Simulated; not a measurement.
# La2Se2Te4, r2SCAN: a self-consistent calculation at fixed positions

Program: an electronic-structure code (development build), plane waves with its own PAW datasets. The cell is a known structure type with other elements put in, at an estimated volume. It was generated, and needn't be a real material.

## Input

Lengths are in Å, energies in eV and positions fractional. Keys for the starting density, mixing and convergence are left out.

```yaml
crystal:
  lattice:
    - [4.309062, 0.0, 0.0]
    - [2.154531, -12.652301, 0.0]
    - [0.0, 0.0, -4.311087]
  atoms:
    - { symbol: La, position: [0.17718, 0.64564, 0.75] }
    - { symbol: La, position: [0.82282, 0.35436, 0.25] }
    - { symbol: Se, position: [0.29623, 0.40754, 0.75] }
    - { symbol: Se, position: [0.70377, 0.59246, 0.25] }
    - { symbol: Te, position: [0.92738, 0.14524, 0.75] }
    - { symbol: Te, position: [0.07262, 0.85476, 0.25] }
    - { symbol: Te, position: [0.57285, 0.8543, 0.75] }
    - { symbol: Te, position: [0.42715, 0.1457, 0.25] }
kpoints:
  mp_grid: { grid: [4, 2, 4], shift: [0.5, 0.0, 0.5] }
magnetization:
  spin_polarized: false
scf:
  occupations: { method: fermi_dirac, width: 0.0183 }
  lower_state_search: "off"
hamiltonian:
  pseudopotentials: { kind: paw }
  xc: r2scan
basis:
  ecutwfc: 500
```

## Result

- Free energy: -51476.4633 eV per cell, -6434.5579 eV per atom (its zero depends on the PAW datasets)
- Energy extrapolated to zero smearing: -51476.4633 eV per cell
- Valence electrons: 118
- k-points at the start of the run: 8
- Spin: not polarised

Electrons near each atom are the smooth valence density's integral over a sphere (radii in Å: La 1.40, Se 1.40, Te 1.40). The spheres may overlap, only waves up to 11 Å⁻¹ are summed, and the values aren't ionic charges.

| Atom | Electrons |
|---|---|
| La 1 | 8.13 |
| La 2 | 8.13 |
| Se 3 | 15.16 |
| Se 4 | 15.16 |
| Te 5 | 14.06 |
| Te 6 | 14.06 |
| Te 7 | 14.07 |
| Te 8 | 14.07 |

Long-wave Fourier components of the smooth valence density, as the integral over the cell of the density times exp(-iG·r), in electrons:

| h k l | d, Å | Re | Im |
|---|---|---|---|
| 0 1 0 | 12.652 | -0.93 | 0.00 |
| 0 2 0 | 6.326 | -6.80 | 0.00 |
| 1 0 0 | 4.248 | -1.98 | 0.00 |
| 1 1 0 | 4.248 | -1.98 | 0.00 |
| 0 3 0 | 4.217 | -27.6 | 0.00 |
| 0 1 1 | 4.081 | 4.63 | 0.00 |
| 0 1 -1 | 4.081 | -4.63 | 0.00 |
| 1 2 0 | 3.837 | 8.38 | 0.00 |
| 1 -1 0 | 3.837 | 8.38 | 0.00 |
| 0 2 1 | 3.562 | -12.4 | 0.00 |
| 0 2 -1 | 3.562 | 12.4 | 0.00 |
| 1 3 0 | 3.281 | -16.1 | 0.00 |
| 1 -2 0 | 3.281 | -16.1 | 0.00 |
| 0 4 0 | 3.163 | -56.4 | 0.00 |

This state isn't known to be the ground state.
